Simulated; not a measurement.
# C3SnH8, r2SCAN: a self-consistent calculation at fixed positions

Program: an electronic-structure code (development build), plane waves with its own PAW datasets. The system is an isolated atom, molecule or cluster in a periodic box.

## Input

Lengths are in Å, energies in eV and positions fractional. Keys for the starting density, mixing and convergence are left out.

```yaml
crystal:
  lattice:
    - [16.182657, 0.0, 0.0]
    - [0.0, 14.505441, 0.0]
    - [0.0, 0.0, 16.537745]
  atoms:
    - { symbol: C, position: [0.40030943, 0.543146599, 0.389057041] }
    - { symbol: C, position: [0.479212971, 0.555059625, 0.437302283] }
    - { symbol: Sn, position: [0.4998251, 0.475068204, 0.523522809] }
    - { symbol: C, position: [0.608808309, 0.493552849, 0.596953333] }
    - { symbol: H, position: [0.348497502, 0.548482279, 0.425039953] }
    - { symbol: H, position: [0.39976076, 0.59204125, 0.341014779] }
    - { symbol: H, position: [0.401228875, 0.477032887, 0.358657223] }
    - { symbol: H, position: [0.52016822, 0.611206892, 0.425187216] }
    - { symbol: H, position: [0.432588808, 0.388793108, 0.546279966] }
    - { symbol: H, position: [0.651502498, 0.43863528, 0.585944173] }
    - { symbol: H, position: [0.593752829, 0.496945895, 0.658985221] }
    - { symbol: H, position: [0.639423841, 0.557910767, 0.578302541] }
kpoints:
  mp_grid: { grid: [1, 1, 1], shift: [0.0, 0.0, 0.0] }
magnetization:
  spin_polarized: false
scf:
  occupations: { method: fermi_dirac }
  lower_state_search: "off"
hamiltonian:
  pseudopotentials: { kind: paw }
  xc: r2scan
basis:
  ecutwfc: 500
```

## Result

- Free energy: -6918.8779 eV per cell, -576.5732 eV per atom (its zero depends on the PAW datasets)
- Energy extrapolated to zero smearing: -6918.8779 eV per cell
- Valence electrons: 34
- k-points at the start of the run: 1
- Spin: not polarised

Electrons near each atom are the smooth valence density's integral over a sphere (radii in Å: C 1.06, Sn 1.40, H 0.66). The spheres may overlap, only waves up to 11 Å⁻¹ are summed, and the values aren't ionic charges.

| Atom | Electrons |
|---|---|
| C 1 | 4.75 |
| C 2 | 4.32 |
| Sn 3 | 12.76 |
| C 4 | 4.46 |
| H 5 | 0.96 |
| H 6 | 0.91 |
| H 7 | 0.89 |
| H 8 | 0.89 |
| H 9 | 0.66 |
| H 10 | 0.90 |
| H 11 | 0.92 |
| H 12 | 0.86 |

Long-wave Fourier components of the smooth valence density, as its integral over the cell times exp(-iG·r), in electrons:

| h k l | d, Å | Re | Im |
|---|---|---|---|
| 0 0 1 | 16.538 | -29.5 | -0.21 |
| 1 0 0 | 16.183 | -29.9 | -0.51 |
| 0 1 0 | 14.505 | -31.8 | 0.77 |
| 1 0 1 | 11.566 | 20.9 | 0.55 |
| 1 0 -1 | 11.566 | 31.6 | -0.02 |
| 0 1 1 | 10.905 | 30.2 | -0.29 |
| 0 1 -1 | 10.905 | 25.1 | -0.19 |
| 1 1 0 | 10.801 | 29.0 | -0.21 |
| 1 -1 0 | 10.801 | 26.9 | 0.75 |
| 1 1 1 | 9.043 | -22.4 | -0.79 |
| 1 1 -1 | 9.043 | -28.2 | 0.70 |
| 1 -1 1 | 9.043 | -16.6 | 0.53 |
| 1 -1 -1 | 9.043 | -31.1 | -0.79 |
| 0 0 2 | 8.269 | 18.8 | -0.56 |

This state isn't known to be the ground state.
